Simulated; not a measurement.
# Os2F4, r2SCAN: a self-consistent calculation at fixed positions

Program: an electronic-structure code (development build), plane waves with its own PAW datasets. The cell is a known structure type with other elements put in, at an estimated volume. It was generated, and needn't be a real material.

## Input

Lengths are in Å, energies in eV and positions fractional. Keys for the starting density, mixing and convergence are left out.

```yaml
crystal:
  lattice:
    - [4.77602982, 0.0, 0.0]
    - [0.0, 4.77602982, 0.0]
    - [0.0, 0.0, 3.37897483]
  atoms:
    - { symbol: Os, position: [0.0, 0.0, 0.0] }
    - { symbol: Os, position: [0.5, 0.5, 0.5] }
    - { symbol: F, position: [0.3081, 0.3081, 0.0] }
    - { symbol: F, position: [0.1919, 0.8081, 0.5] }
    - { symbol: F, position: [0.6919, 0.6919, 0.0] }
    - { symbol: F, position: [0.8081, 0.1919, 0.5] }
kpoints:
  mp_grid: { grid: [4, 4, 5], shift: [0.0, 0.0, 0.0] }
magnetization:
  spin_polarized: false
scf:
  occupations: { method: tetrahedron }
  lower_state_search: "off"
hamiltonian:
  pseudopotentials: { kind: paw }
  xc: r2scan
basis:
  ecutwfc: 500
```

## Result

- Free energy: -26025.8387 eV per cell, -4337.6398 eV per atom (its zero depends on the PAW datasets)
- Valence electrons: 60
- k-points at the start of the run: 18
- Spin: not polarised

Electrons near each atom are the smooth valence density's integral over a sphere (radii in Å: Os 1.40, F 0.96). The spheres may overlap, only waves up to 11 Å⁻¹ are summed, and the values aren't ionic charges.

| Atom | Electrons |
|---|---|
| Os 1 | 14.76 |
| Os 2 | 14.76 |
| F 3 | 6.77 |
| F 4 | 6.77 |
| F 5 | 6.77 |
| F 6 | 6.77 |

Long-wave Fourier components of the smooth valence density, as its integral over the cell times exp(-iG·r), in electrons:

| h k l | d, Å | Re | Im |
|---|---|---|---|
| 1 1 0 | 3.377 | 22.9 | 0.00 |
| 1 -1 0 | 3.377 | 22.9 | 0.00 |
| 0 1 1 | 2.758 | 9.44 | 0.00 |
| 0 1 -1 | 2.758 | 9.44 | 0.00 |
| 1 0 1 | 2.758 | 9.44 | 0.00 |
| 1 0 -1 | 2.758 | 9.44 | 0.00 |
| 1 1 1 | 2.389 | -16.2 | 0.00 |
| 1 1 -1 | 2.389 | -16.2 | 0.00 |
| 1 -1 1 | 2.389 | 16.2 | 0.00 |
| 1 -1 -1 | 2.389 | 16.2 | 0.00 |
| 0 2 0 | 2.388 | 0.03 | 0.00 |
| 2 0 0 | 2.388 | 0.03 | 0.00 |
| 1 2 0 | 2.136 | 10.6 | 0.00 |
| 1 -2 0 | 2.136 | -10.6 | 0.00 |

This state isn't known to be the ground state.
